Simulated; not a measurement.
# Y, PBE: a self-consistent calculation at fixed positions

Program: an electronic-structure code (development build), plane waves with its own PAW datasets. The system is an isolated atom, molecule or cluster in a periodic box.

## Input

Lengths are in Å, energies in eV and positions fractional. Keys for the starting density, mixing and convergence are left out.

```yaml
crystal:
  lattice:
    - [9.289865, 0.0, 0.0]
    - [0.0, 9.342469, 0.0]
    - [0.0, 0.0, 9.572379]
  atoms:
    - { symbol: "Y", position: [0.5, 0.5, 0.5], spin: 1.0 }
kpoints:
  mp_grid: { grid: [1, 1, 1], shift: [0.0, 0.0, 0.0] }
magnetization:
  spin_polarized: true
scf:
  occupations: { method: gaussian, width: 0.1465 }
hamiltonian:
  pseudopotentials: { kind: paw }
  xc: pbe
basis:
  ecutwfc: 420
```

## Result

- Free energy: -3844.5492 eV per cell, -3844.5492 eV per atom (its zero depends on the PAW datasets)
- Energy extrapolated to zero smearing: -3844.5479 eV per cell
- Valence electrons: 11
- k-points at the start of the run: 1
- Spin: collinear
- Total spin moment of the cell: about 1.0 μB

Electrons near each atom are the smooth valence density's integral over a sphere (radii in Å: Y 1.40). The spheres may overlap, only waves up to 11 Å⁻¹ are summed, and the values aren't ionic charges. The spin moments are the program's own, from other spheres that don't overlap.

| Atom | Electrons | Spin moment, μB |
|---|---|---|
| Y 1 | 8.71 | 0.99 |

Long-wave Fourier components of the smooth valence density, as its integral over the cell times exp(-iG·r), in electrons:

| h k l | d, Å | Re | Im |
|---|---|---|---|
| 0 0 1 | 9.572 | -9.87 | 0.00 |
| 0 1 0 | 9.342 | -9.82 | 0.00 |
| 1 0 0 | 9.290 | -9.83 | 0.00 |
| 0 1 1 | 6.686 | 8.91 | 0.00 |
| 0 1 -1 | 6.686 | 8.91 | 0.00 |
| 1 0 1 | 6.667 | 8.94 | 0.00 |
| 1 0 -1 | 6.667 | 8.94 | 0.00 |
| 1 1 0 | 6.587 | 8.90 | 0.00 |
| 1 -1 0 | 6.587 | 8.90 | 0.00 |
| 1 1 1 | 5.427 | -8.16 | 0.00 |
| 1 1 -1 | 5.427 | -8.16 | 0.00 |
| 1 -1 1 | 5.427 | -8.16 | 0.00 |
| 1 -1 -1 | 5.427 | -8.16 | 0.00 |
| 0 0 2 | 4.786 | 7.67 | 0.00 |

This state isn't known to be the ground state.
